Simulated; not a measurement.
# IrGa, r2SCAN: a self-consistent calculation at fixed positions

Program: an electronic-structure code (development build), plane waves with its own PAW datasets. The cell is a known structure type with other elements put in, at an estimated volume. It was generated, and needn't be a real material.

## Input

Lengths are in Å, energies in eV and positions fractional. Keys for the starting density, mixing and convergence are left out.

```yaml
crystal:
  lattice:
    - [3.282349, 0.0, 0.0]
    - [0.0, 3.282349, 0.0]
    - [0.0, 0.0, 3.282349]
  atoms:
    - { symbol: Ir, position: [0.5, 0.5, 0.5] }
    - { symbol: Ga, position: [0.0, 0.0, 0.0] }
kpoints:
  mp_grid: { grid: [6, 6, 6], shift: [0.5, 0.5, 0.5] }
magnetization:
  spin_polarized: false
scf:
  occupations: { method: gaussian, width: 0.2725 }
  lower_state_search: "off"
hamiltonian:
  pseudopotentials: { kind: paw }
  xc: r2scan
basis:
  ecutwfc: 500
```

## Result

- Free energy: -15738.8938 eV per cell, -7869.4469 eV per atom (its zero depends on the PAW datasets)
- Energy extrapolated to zero smearing: -15738.8888 eV per cell
- Valence electrons: 30
- k-points at the start of the run: 10
- Spin: not polarised

Electrons near each atom are the smooth valence density's integral over a sphere (radii in Å: Ir 1.40, Ga 1.40). The spheres may overlap, only waves up to 11 Å⁻¹ are summed, and the values aren't ionic charges.

| Atom | Electrons |
|---|---|
| Ir 1 | 15.60 |
| Ga 2 | 11.87 |

Long-wave Fourier components of the smooth valence density, as its integral over the cell times exp(-iG·r), in electrons:

| h k l | d, Å | Re | Im |
|---|---|---|---|
| 0 0 1 | 3.282 | -1.35 | 0.00 |
| 0 1 0 | 3.282 | -1.35 | 0.00 |
| 1 0 0 | 3.282 | -1.35 | 0.00 |
| 0 1 1 | 2.321 | 15.0 | 0.00 |
| 0 1 -1 | 2.321 | 15.0 | 0.00 |
| 1 0 1 | 2.321 | 15.0 | 0.00 |
| 1 0 -1 | 2.321 | 15.0 | 0.00 |
| 1 1 0 | 2.321 | 15.0 | 0.00 |
| 1 -1 0 | 2.321 | 15.0 | 0.00 |
| 1 1 1 | 1.895 | 1.51 | 0.00 |
| 1 1 -1 | 1.895 | 1.51 | 0.00 |
| 1 -1 1 | 1.895 | 1.51 | 0.00 |
| 1 -1 -1 | 1.895 | 1.51 | 0.00 |
| 0 0 2 | 1.641 | 9.61 | 0.00 |

This state isn't known to be the ground state.
